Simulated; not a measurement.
# LiTb, a composed functional: a self-consistent calculation at fixed positions

Program: an electronic-structure code (development build), plane waves with its own PAW datasets. The cell is a known structure type with other elements put in, at an estimated volume. It was generated, and needn't be a real material.

## Input

Lengths are in Å, energies in eV and positions fractional. Keys for the starting density, mixing and convergence are left out.

```yaml
crystal:
  lattice:
    - [3.393198, 0.0, 0.0]
    - [0.0, 3.393198, 0.0]
    - [0.0, 0.0, 3.393198]
  atoms:
    - { symbol: Li, position: [0.0, 0.0, 0.0] }
    - { symbol: Tb, position: [0.5, 0.5, 0.5] }
kpoints:
  mp_grid: { grid: [5, 5, 5], shift: [0.5, 0.5, 0.5] }
magnetization:
  spin_polarized: false
scf:
  occupations: { method: fermi_dirac }
  lower_state_search: standard
hamiltonian:
  pseudopotentials: { kind: paw }
  xc: { exchange: r2scan, correlation: pbe }
basis:
  ecutwfc: 500
```

## Result

- Free energy: -10154.4075 eV per cell, -5077.2038 eV per atom (its zero depends on the PAW datasets)
- Energy extrapolated to zero smearing: -10154.3568 eV per cell
- Valence electrons: 22
- k-points at the start of the run: 63 (the crystal's symmetry wasn't imposed)
- Spin: not polarised

Electrons near each atom are the smooth valence density's integral over a sphere (radii in Å: Li 1.40, Tb 1.40). The spheres may overlap, only waves up to 11 Å⁻¹ are summed, and the values aren't ionic charges.

| Atom | Electrons |
|---|---|
| Li 1 | 3.06 |
| Tb 2 | 16.88 |

Long-wave Fourier components of the smooth valence density, as its integral over the cell times exp(-iG·r), in electrons:

| h k l | d, Å | Re | Im |
|---|---|---|---|
| 0 0 1 | 3.393 | -10.5 | 0.00 |
| 0 1 0 | 3.393 | -10.5 | 0.00 |
| 1 0 0 | 3.393 | -10.5 | 0.00 |
| 0 1 1 | 2.399 | 11.1 | 0.00 |
| 0 1 -1 | 2.399 | 11.1 | 0.00 |
| 1 0 1 | 2.399 | 11.1 | 0.00 |
| 1 0 -1 | 2.399 | 11.1 | 0.00 |
| 1 1 0 | 2.399 | 11.1 | 0.00 |
| 1 -1 0 | 2.399 | 11.1 | 0.00 |
| 1 1 1 | 1.959 | -6.14 | 0.00 |
| 1 1 -1 | 1.959 | -6.14 | 0.00 |
| 1 -1 1 | 1.959 | -6.14 | 0.00 |
| 1 -1 -1 | 1.959 | -6.14 | 0.00 |
| 0 0 2 | 1.697 | 7.26 | 0.00 |

This state isn't known to be the ground state.
